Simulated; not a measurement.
# Br4Rb2I2Pd, a composed functional: a self-consistent calculation at fixed positions

Program: an electronic-structure code (development build), plane waves with its own PAW datasets. The cell is strained, with displaced atoms. It was generated, and needn't be a real material.

## Input

Lengths are in Å, energies in eV and positions fractional. Keys for the starting density, mixing and convergence are left out.

```yaml
crystal:
  lattice:
    - [-4.291349, 4.155085, 4.703461]
    - [4.270159, -4.18379, 4.710466]
    - [4.29892, 4.191362, -4.730217]
  atoms:
    - { symbol: Br, position: [0.216955, 0.214481, 0.415748] }
    - { symbol: Br, position: [0.207157, 0.790341, 0.002768] }
    - { symbol: Br, position: [0.793394, 0.780208, 0.587409] }
    - { symbol: Br, position: [0.77067, 0.203715, 0.98956] }
    - { symbol: Rb, position: [0.233814, 0.736449, 0.508215] }
    - { symbol: Rb, position: [0.746817, 0.244116, 0.496287] }
    - { symbol: I, position: [0.333472, 0.325281, 0.987136] }
    - { symbol: I, position: [0.647899, 0.644518, 0.003129] }
    - { symbol: Pd, position: [0.005893, 0.00752, 0.008924] }
kpoints:
  mp_grid: { grid: [3, 3, 3], shift: [0.0, 0.0, 0.5] }
magnetization:
  spin_polarized: false
scf:
  occupations: { method: fermi_dirac, width: 0.0499 }
  lower_state_search: "off"
hamiltonian:
  pseudopotentials: { kind: paw }
  xc: { exchange: r2scan, correlation: pbe }
total_charge: -2
basis:
  ecutwfc: 500
```

## Result

- Free energy: -39765.5047 eV per cell, -4418.3894 eV per atom (its zero depends on the PAW datasets)
- Energy extrapolated to zero smearing: -39765.4611 eV per cell
- Valence electrons: 100
- k-points at the start of the run: 14
- Spin: not polarised

Electrons near each atom are the smooth valence density's integral over a sphere (radii in Å: Br 1.40, Rb 1.40, I 1.40, Pd 1.40). The spheres may overlap, only waves up to 11 Å⁻¹ are summed, and the values aren't ionic charges.

| Atom | Electrons |
|---|---|
| Br 1 | 6.23 |
| Br 2 | 6.21 |
| Br 3 | 6.20 |
| Br 4 | 6.19 |
| Rb 5 | 7.46 |
| Rb 6 | 7.46 |
| I 7 | 15.17 |
| I 8 | 15.17 |
| Pd 9 | 17.32 |

Long-wave Fourier components of the smooth valence density, as its integral over the cell times exp(-iG·r), in electrons:

| h k l | d, Å | Re | Im |
|---|---|---|---|
| 1 0 -1 | 6.351 | 3.59 | -0.22 |
| 0 1 0 | 6.322 | 5.34 | -2.18 |
| 0 1 -1 | 6.265 | 6.22 | -0.81 |
| 1 0 0 | 6.226 | 5.36 | -1.43 |
| 0 0 1 | 5.984 | 33.2 | 0.58 |
| 1 -1 0 | 5.974 | 32.8 | -1.98 |
| 1 1 -1 | 4.707 | 12.8 | -2.74 |
| 1 -1 -1 | 4.285 | 35.3 | -0.47 |
| 1 -1 1 | 4.173 | 35.1 | -1.11 |
| 1 1 -2 | 3.713 | 17.5 | 1.54 |
| 0 2 -1 | 3.699 | 15.5 | -0.29 |
| 2 0 -1 | 3.695 | 15.9 | -0.81 |
| 1 1 0 | 3.686 | 14.6 | -0.55 |
| 1 0 -2 | 3.544 | -3.86 | 1.25 |

This state isn't known to be the ground state.
